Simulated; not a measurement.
# Cs2InNF6, r2SCAN: a self-consistent calculation at fixed positions

Program: an electronic-structure code (development build), plane waves with its own PAW datasets. The cell is a known structure type with other elements put in, at an estimated volume. It was generated, and needn't be a real material.

## Input

Lengths are in Å, energies in eV and positions fractional. Keys for the starting density, mixing and convergence are left out.

```yaml
crystal:
  lattice:
    - [0.0, 4.32217, 4.32217]
    - [4.32217, 0.0, 4.32217]
    - [4.32217, 4.32217, 0.0]
  atoms:
    - { symbol: Cs, position: [0.25, 0.25, 0.25] }
    - { symbol: Cs, position: [0.75, 0.75, 0.75] }
    - { symbol: In, position: [0.0, 0.0, 0.0] }
    - { symbol: "N", position: [0.5, 0.5, 0.5] }
    - { symbol: F, position: [0.771, 0.229, 0.229] }
    - { symbol: F, position: [0.229, 0.771, 0.229] }
    - { symbol: F, position: [0.229, 0.771, 0.771] }
    - { symbol: F, position: [0.771, 0.229, 0.771] }
    - { symbol: F, position: [0.229, 0.229, 0.771] }
    - { symbol: F, position: [0.771, 0.771, 0.229] }
kpoints:
  mp_grid: { grid: [4, 4, 4], shift: [0.0, 0.0, 0.0] }
magnetization:
  spin_polarized: false
scf:
  occupations: { method: fermi_dirac }
  lower_state_search: "off"
hamiltonian:
  pseudopotentials: { kind: paw }
  xc: r2scan
basis:
  ecutwfc: 500
```

## Result

- Free energy: -22226.1812 eV per cell, -2222.6181 eV per atom (its zero depends on the PAW datasets)
- Energy extrapolated to zero smearing: -22226.0519 eV per cell
- Valence electrons: 78
- k-points at the start of the run: 8
- Spin: not polarised

Electrons near each atom are the smooth valence density's integral over a sphere (radii in Å: Cs 1.40, In 1.40, N 1.02, F 0.96). The spheres may overlap, only waves up to 11 Å⁻¹ are summed, and the values aren't ionic charges.

| Atom | Electrons |
|---|---|
| Cs 1 | 6.72 |
| Cs 2 | 6.72 |
| In 3 | 12.28 |
| N 4 | 3.92 |
| F 5 | 6.73 |
| F 6 | 6.73 |
| F 7 | 6.73 |
| F 8 | 6.73 |
| F 9 | 6.73 |
| F 10 | 6.73 |

Long-wave Fourier components of the smooth valence density, as its integral over the cell times exp(-iG·r), in electrons:

| h k l | d, Å | Re | Im |
|---|---|---|---|
| 0 0 1 | 4.991 | 11.1 | 0.00 |
| 0 1 0 | 4.991 | 11.1 | 0.00 |
| 1 0 0 | 4.991 | 11.1 | 0.00 |
| 1 1 1 | 4.991 | 11.1 | 0.00 |
| 0 1 1 | 4.322 | 16.1 | 0.00 |
| 1 0 1 | 4.322 | 16.1 | 0.00 |
| 1 1 0 | 4.322 | 16.1 | 0.00 |
| 0 1 -1 | 3.056 | 6.53 | 0.00 |
| 1 0 -1 | 3.056 | 6.53 | 0.00 |
| 1 1 2 | 3.056 | 6.53 | 0.00 |
| 1 2 1 | 3.056 | 6.53 | 0.00 |
| 1 -1 0 | 3.056 | 6.53 | 0.00 |
| 2 1 1 | 3.056 | 6.53 | 0.00 |
| 0 1 2 | 2.606 | 2.75 | 0.00 |

This state isn't known to be the ground state.
